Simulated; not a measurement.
# In8Co12S8, a composed functional: a self-consistent calculation at fixed positions

Program: an electronic-structure code (development build), plane waves with its own PAW datasets. The cell is a crystal's, with a point defect. It was generated, and needn't be a real material.

## Input

Lengths are in Å, energies in eV and positions fractional. Keys for the starting density, mixing and convergence are left out.

```yaml
crystal:
  lattice:
    - [-5.316294, -2.998462, 4.236667]
    - [-0.358813, -6.177427, -4.260071]
    - [5.298474, -2.959668, 4.241244]
  atoms:
    - { symbol: In, position: [0.984739, 0.014505, 0.99536] }
    - { symbol: In, position: [0.506218, 0.50176, 0.019575] }
    - { symbol: In, position: [0.986825, 0.497944, 0.497265] }
    - { symbol: In, position: [0.501112, 0.012255, 0.503719] }
    - { symbol: Co, position: [0.769839, 0.491145, 0.75919] }
    - { symbol: Co, position: [0.237476, 0.986357, 0.755888] }
    - { symbol: Co, position: [0.763974, 0.001215, 0.236649] }
    - { symbol: Co, position: [0.254985, 0.50665, 0.264482] }
    - { symbol: Co, position: [0.74241, 0.248724, 0.480645] }
    - { symbol: Co, position: [0.265453, 0.758383, 0.520282] }
    - { symbol: Co, position: [0.731447, 0.727173, 0.993302] }
    - { symbol: Co, position: [0.240218, 0.245964, 0.995354] }
    - { symbol: Co, position: [0.986895, 0.257077, 0.755114] }
    - { symbol: Co, position: [0.530605, 0.738229, 0.756156] }
    - { symbol: Co, position: [0.004471, 0.753812, 0.234829] }
    - { symbol: Co, position: [0.495436, 0.249058, 0.236964] }
    - { symbol: S, position: [0.739645, 0.710908, 0.288284] }
    - { symbol: S, position: [0.240334, 0.200085, 0.285526] }
    - { symbol: S, position: [0.722382, 0.19246, 0.756119] }
    - { symbol: S, position: [0.210604, 0.733853, 0.787265] }
    - { symbol: S, position: [0.795747, 0.291681, 0.231426] }
    - { symbol: In, position: [0.263375, 0.817647, 0.203509] }
    - { symbol: S, position: [0.78805, 0.771542, 0.724039] }
    - { symbol: S, position: [0.260477, 0.28544, 0.716912] }
    - { symbol: In, position: [0.010663, 0.991059, 0.502688] }
    - { symbol: In, position: [0.486141, 0.487397, 0.485583] }
    - { symbol: In, position: [0.004387, 0.481602, 0.996963] }
    - { symbol: S, position: [0.512916, 0.986979, 0.004898] }
kpoints:
  mp_grid: { grid: [3, 3, 3], shift: [0.0, 0.5, 0.0] }
magnetization:
  spin_polarized: false
scf:
  occupations: { method: fermi_dirac }
  lower_state_search: "off"
hamiltonian:
  pseudopotentials: { kind: paw }
  xc: { exchange: r2scan, correlation: pbesol }
basis:
  ecutwfc: 500
```

## Result

- Free energy: -113864.5756 eV per cell, -4066.5920 eV per atom (its zero depends on the PAW datasets)
- Energy extrapolated to zero smearing: -113864.3200 eV per cell
- Valence electrons: 356
- k-points at the start of the run: 14
- Spin: not polarised

Electrons near each atom are the smooth valence density's integral over a sphere (radii in Å: In 1.40, Co 1.39, S 1.32). The spheres may overlap, only waves up to 11 Å⁻¹ are summed, and the values aren't ionic charges.

| Atom | Electrons |
|---|---|
| In 1 | 11.67 |
| In 2 | 11.59 |
| In 3 | 11.50 |
| In 4 | 11.50 |
| Co 5 | 17.31 |
| Co 6 | 17.45 |
| Co 7 | 17.14 |
| Co 8 | 17.14 |
| Co 9 | 17.72 |
| Co 10 | 17.34 |
| Co 11 | 17.42 |
| Co 12 | 17.28 |
| Co 13 | 17.69 |
| Co 14 | 17.33 |
| Co 15 | 17.72 |
| Co 16 | 17.44 |
| S 17 | 5.74 |
| S 18 | 5.82 |
| S 19 | 5.79 |
| S 20 | 5.97 |
| S 21 | 5.91 |
| In 22 | 12.09 |
| S 23 | 6.00 |
| S 24 | 5.76 |
| In 25 | 11.64 |
| In 26 | 11.68 |
| In 27 | 11.74 |
| S 28 | 5.34 |

Long-wave Fourier components of the smooth valence density, as its integral over the cell times exp(-iG·r), in electrons:

| h k l | d, Å | Re | Im |
|---|---|---|---|
| 0 1 0 | 7.502 | -4.21 | 3.75 |
| 1 0 0 | 7.421 | 9.37 | -2.45 |
| 0 0 1 | 7.399 | 0.20 | -6.35 |
| 1 1 0 | 5.390 | 13.7 | -10.1 |
| 0 1 -1 | 5.347 | -6.08 | 4.77 |
| 1 0 -1 | 5.301 | 15.3 | -3.72 |
| 0 1 1 | 5.192 | -4.38 | 0.80 |
| 1 0 1 | 5.181 | 0.56 | 7.47 |
| 1 -1 0 | 5.169 | 0.95 | -3.95 |
| 1 1 -1 | 4.437 | -147 | 2.44 |
| 1 1 1 | 4.281 | 56.6 | -17.0 |
| 1 -1 1 | 4.246 | 51.2 | 4.57 |
| 1 -1 -1 | 4.229 | 60.9 | 0.00 |
| 0 2 0 | 3.751 | -17.5 | 5.06 |

This state isn't known to be the ground state.
